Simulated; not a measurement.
# Mo4Ag4Tl4Si2H2, revPBE: a self-consistent calculation at fixed positions

Program: an electronic-structure code (development build), plane waves with its own PAW datasets. The cell is a stack of two films. It was generated, and needn't be a real material.

## Input

Lengths are in Å, energies in eV and positions fractional. Keys for the starting density, mixing and convergence are left out.

```yaml
crystal:
  lattice:
    - [6.594903, 0.120461, 0.060294]
    - [0.602377, 3.938201, -0.02238]
    - [0.109436, -0.084039, 12.168219]
  atoms:
    - { symbol: Mo, position: [0.597277, 0.133055, 0.389934], spin: 2.0 }
    - { symbol: Mo, position: [0.456601, 0.64615, 0.014027], spin: 2.0 }
    - { symbol: Mo, position: [0.117801, 0.116342, 0.607609], spin: 2.0 }
    - { symbol: Mo, position: [0.943316, 0.589702, 0.229922], spin: 2.0 }
    - { symbol: Ag, position: [0.967133, 0.114474, 0.376463] }
    - { symbol: Ag, position: [0.102427, 0.604008, 0.740451] }
    - { symbol: Ag, position: [0.423155, 0.097538, 0.623424] }
    - { symbol: Ag, position: [0.613718, 0.609875, 0.224228] }
    - { symbol: Tl, position: [0.792273, 0.155943, 0.070887] }
    - { symbol: Tl, position: [0.27941, 0.631313, 0.443276] }
    - { symbol: Tl, position: [0.288104, 0.130765, 0.16585] }
    - { symbol: Tl, position: [0.787097, 0.54797, 0.556438] }
    - { symbol: Si, position: [0.186655, 0.162487, 0.966287] }
    - { symbol: Si, position: [0.15683, 0.652235, 0.874141] }
    - { symbol: H, position: [0.664309, 0.399539, 0.814372] }
    - { symbol: H, position: [0.961042, 0.735055, 0.814644] }
kpoints:
  mp_grid: { grid: [3, 5, 2], shift: [0.5, 0.0, 0.5] }
magnetization:
  spin_polarized: true
scf:
  occupations: { method: gaussian, width: 0.1958 }
hamiltonian:
  pseudopotentials: { kind: paw }
  xc: revpbe
basis:
  ecutwfc: 420
```

## Result

- Free energy: -97325.6854 eV per cell, -6082.8553 eV per atom (its zero depends on the PAW datasets)
- Energy extrapolated to zero smearing: -97325.5750 eV per cell
- Valence electrons: 194
- k-points at the start of the run: 15
- Spin: collinear
- Total spin moment of the cell: about 1.0 μB

Electrons near each atom are the smooth valence density's integral over a sphere (radii in Å: Mo 1.40, Ag 1.40, Tl 1.40, Si 1.40, H 0.66). The spheres may overlap, only waves up to 11 Å⁻¹ are summed, and the values aren't ionic charges. The spin moments are the program's own, from other spheres that don't overlap.

| Atom | Electrons | Spin moment, μB |
|---|---|---|
| Mo 1 | 12.48 | -1.05 |
| Mo 2 | 12.49 | -0.42 |
| Mo 3 | 13.36 | 0.56 |
| Mo 4 | 12.82 | 1.01 |
| Ag 5 | 18.38 | 0.01 |
| Ag 6 | 19.27 | 0.01 |
| Ag 7 | 18.63 | 0.08 |
| Ag 8 | 18.61 | 0.03 |
| Tl 9 | 11.41 | 0.00 |
| Tl 10 | 11.45 | 0.01 |
| Tl 11 | 11.52 | -0.01 |
| Tl 12 | 11.39 | 0.01 |
| Si 13 | 3.59 | 0.01 |
| Si 14 | 6.58 | 0.00 |
| H 15 | 0.50 | 0.03 |
| H 16 | 1.04 | 0.00 |

Long-wave Fourier components of the smooth valence density, as its integral over the cell times exp(-iG·r), in electrons:

| h k l | d, Å | Re | Im |
|---|---|---|---|
| 0 0 1 | 12.166 | -29.0 | -25.3 |
| 1 0 0 | 6.500 | 5.07 | -8.23 |
| 0 0 2 | 6.083 | -7.92 | -24.8 |
| 1 0 1 | 5.782 | 21.2 | 14.0 |
| 1 0 -1 | 5.686 | -41.2 | -5.47 |
| 1 0 2 | 4.487 | -24.5 | 14.3 |
| 1 0 -2 | 4.397 | -9.26 | -13.4 |
| 0 0 3 | 4.055 | 14.1 | -1.51 |
| 0 1 0 | 3.926 | -4.61 | -5.17 |
| 0 1 -1 | 3.752 | -10.7 | 14.0 |
| 0 1 1 | 3.721 | -17.5 | 13.8 |
| 1 1 0 | 3.645 | -1.46 | -12.8 |
| 1 1 -1 | 3.494 | 28.2 | 13.6 |
| 1 1 1 | 3.490 | -11.5 | -16.8 |

This state isn't known to be the ground state.
